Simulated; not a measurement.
# Pt3S4Tl2, BLYP: a self-consistent calculation at fixed positions

Program: an electronic-structure code (development build), plane waves with its own PAW datasets. The cell is a known structure type with other elements put in, then strained and with its atoms displaced. It was generated, and needn't be a real material.

## Input

Lengths are in Å, energies in eV and positions fractional. Keys for the starting density, mixing and convergence are left out.

```yaml
crystal:
  lattice:
    - [-5.206065, 0.045499, 3.032687]
    - [5.19614, -0.02858, 3.015818]
    - [-0.051347, 6.551334, 3.042258]
  atoms:
    - { symbol: Pt, position: [0.968736, 0.980902, 0.001399] }
    - { symbol: S, position: [0.695399, 0.045883, 0.249167] }
    - { symbol: S, position: [0.294321, 0.979654, 0.764701] }
    - { symbol: S, position: [0.964897, 0.336815, 0.773145] }
    - { symbol: S, position: [0.081011, 0.734382, 0.263582] }
    - { symbol: Pt, position: [0.995528, 0.476317, 0.98222] }
    - { symbol: Pt, position: [0.467419, 0.990356, 0.977924] }
    - { symbol: Tl, position: [0.648463, 0.670241, 0.685252] }
    - { symbol: Tl, position: [0.348562, 0.348289, 0.311881] }
kpoints:
  mp_grid: { grid: [4, 4, 3], shift: [0.5, 0.0, 0.0] }
magnetization:
  spin_polarized: false
scf:
  occupations: { method: fermi_dirac }
  lower_state_search: "off"
hamiltonian:
  pseudopotentials: { kind: paw }
  xc: blyp
basis:
  ecutwfc: 420
```

## Result

- Free energy: -64216.7880 eV per cell, -7135.1987 eV per atom (its zero depends on the PAW datasets)
- Energy extrapolated to zero smearing: -64216.7745 eV per cell
- Valence electrons: 104
- k-points at the start of the run: 24
- Spin: not polarised

Electrons near each atom are the smooth valence density's integral over a sphere (radii in Å: Pt 1.40, S 1.32, Tl 1.40). The spheres may overlap, only waves up to 11 Å⁻¹ are summed, and the values aren't ionic charges.

| Atom | Electrons |
|---|---|
| Pt 1 | 17.12 |
| S 2 | 5.44 |
| S 3 | 5.88 |
| S 4 | 6.35 |
| S 5 | 5.40 |
| Pt 6 | 17.62 |
| Pt 7 | 17.44 |
| Tl 8 | 11.15 |
| Tl 9 | 11.14 |

Long-wave Fourier components of the smooth valence density, as its integral over the cell times exp(-iG·r), in electrons:

| h k l | d, Å | Re | Im |
|---|---|---|---|
| 0 0 1 | 6.542 | 40.0 | 3.62 |
| 1 -1 0 | 5.201 | -4.74 | 1.19 |
| 1 0 1 | 4.881 | 10.3 | 0.28 |
| 0 1 0 | 4.854 | 10.1 | 1.07 |
| 0 1 1 | 4.846 | 9.79 | -1.24 |
| 1 0 0 | 4.841 | 8.47 | -1.04 |
| 1 -1 1 | 4.099 | -20.5 | -2.64 |
| 1 -1 -1 | 4.043 | -19.7 | 3.89 |
| 1 0 2 | 3.371 | 24.9 | 2.04 |
| 0 1 -1 | 3.351 | 22.6 | -0.24 |
| 0 1 2 | 3.344 | 22.9 | 0.24 |
| 1 0 -1 | 3.332 | 22.8 | 0.21 |
| 0 0 2 | 3.271 | 12.1 | 7.51 |
| 1 1 1 | 3.024 | 13.6 | -7.70 |

This state isn't known to be the ground state.
